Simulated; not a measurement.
# Br2Li2O4H8, r2SCAN: a self-consistent calculation at fixed positions

Program: an electronic-structure code (development build), plane waves with its own PAW datasets. The cell is disordered. It was generated, and needn't be a real material.

## Input

Lengths are in Å, energies in eV and positions fractional. Keys for the starting density, mixing and convergence are left out.

```yaml
crystal:
  lattice:
    - [7.123839, -0.287418, -0.317031]
    - [0.165398, 5.627056, 1.348266]
    - [-1.590827, 0.072063, 5.194305]
  atoms:
    - { symbol: Br, position: [0.552963, 0.549886, 0.53582] }
    - { symbol: Br, position: [0.586224, 0.093703, 0.342596] }
    - { symbol: Li, position: [0.808334, 0.970791, 0.976322] }
    - { symbol: Li, position: [0.129601, 0.783864, 0.758635] }
    - { symbol: O, position: [0.14523, 0.218709, 0.326147] }
    - { symbol: O, position: [0.411424, 0.104573, 0.704338] }
    - { symbol: O, position: [0.176844, 0.316237, 0.754754] }
    - { symbol: O, position: [0.527695, 0.643704, 0.015783] }
    - { symbol: H, position: [0.171942, 0.943399, 0.173274] }
    - { symbol: H, position: [0.331569, 0.406438, 0.097313] }
    - { symbol: H, position: [0.335481, 0.879723, 0.476846] }
    - { symbol: H, position: [0.84206, 0.304009, 0.199611] }
    - { symbol: H, position: [0.907673, 0.550634, 0.033253] }
    - { symbol: H, position: [0.462351, 0.347295, 0.907635] }
    - { symbol: H, position: [0.192261, 0.555109, 0.225284] }
    - { symbol: H, position: [0.939149, 0.425026, 0.804033] }
kpoints:
  mp_grid: { grid: [3, 3, 4], shift: [0.5, 0.5, 0.5] }
magnetization:
  spin_polarized: false
scf:
  occupations: { method: fermi_dirac }
  lower_state_search: "off"
hamiltonian:
  pseudopotentials: { kind: paw }
  xc: r2scan
basis:
  ecutwfc: 500
```

## Result

- Free energy: -8370.4452 eV per cell, -523.1528 eV per atom (its zero depends on the PAW datasets)
- Energy extrapolated to zero smearing: -8370.3055 eV per cell
- Valence electrons: 52
- k-points at the start of the run: 18
- Spin: not polarised

Electrons near each atom are the smooth valence density's integral over a sphere (radii in Å: Br 1.40, Li 1.40, O 0.95, H 0.66). The spheres may overlap, only waves up to 11 Å⁻¹ are summed, and the values aren't ionic charges.

| Atom | Electrons |
|---|---|
| Br 1 | 5.82 |
| Br 2 | 5.91 |
| Li 3 | 2.19 |
| Li 4 | 2.20 |
| O 5 | 5.20 |
| O 6 | 5.23 |
| O 7 | 5.24 |
| O 8 | 5.26 |
| H 9 | 0.46 |
| H 10 | 0.36 |
| H 11 | 0.39 |
| H 12 | 0.40 |
| H 13 | 0.46 |
| H 14 | 0.35 |
| H 15 | 0.40 |
| H 16 | 0.43 |

Long-wave Fourier components of the smooth valence density, as its integral over the cell times exp(-iG·r), in electrons:

| h k l | d, Å | Re | Im |
|---|---|---|---|
| 1 0 0 | 6.711 | -11.4 | -8.01 |
| 0 1 0 | 5.627 | -0.52 | -9.06 |
| 0 0 1 | 4.977 | -1.44 | 2.90 |
| 1 0 -1 | 4.865 | -2.72 | 3.55 |
| 1 1 0 | 4.446 | -7.48 | -4.44 |
| 0 1 1 | 4.254 | -3.24 | 4.28 |
| 1 -1 0 | 4.190 | 7.87 | 3.89 |
| 1 -1 -1 | 4.072 | -2.34 | 3.74 |
| 1 0 1 | 3.473 | 6.29 | 1.58 |
| 1 1 -1 | 3.384 | 4.71 | 4.48 |
| 2 0 -1 | 3.361 | 5.28 | 4.12 |
| 0 1 -1 | 3.359 | -2.68 | 7.54 |
| 2 0 0 | 3.356 | 4.69 | -9.64 |
| 1 1 1 | 3.251 | 1.02 | -3.85 |

This state isn't known to be the ground state.
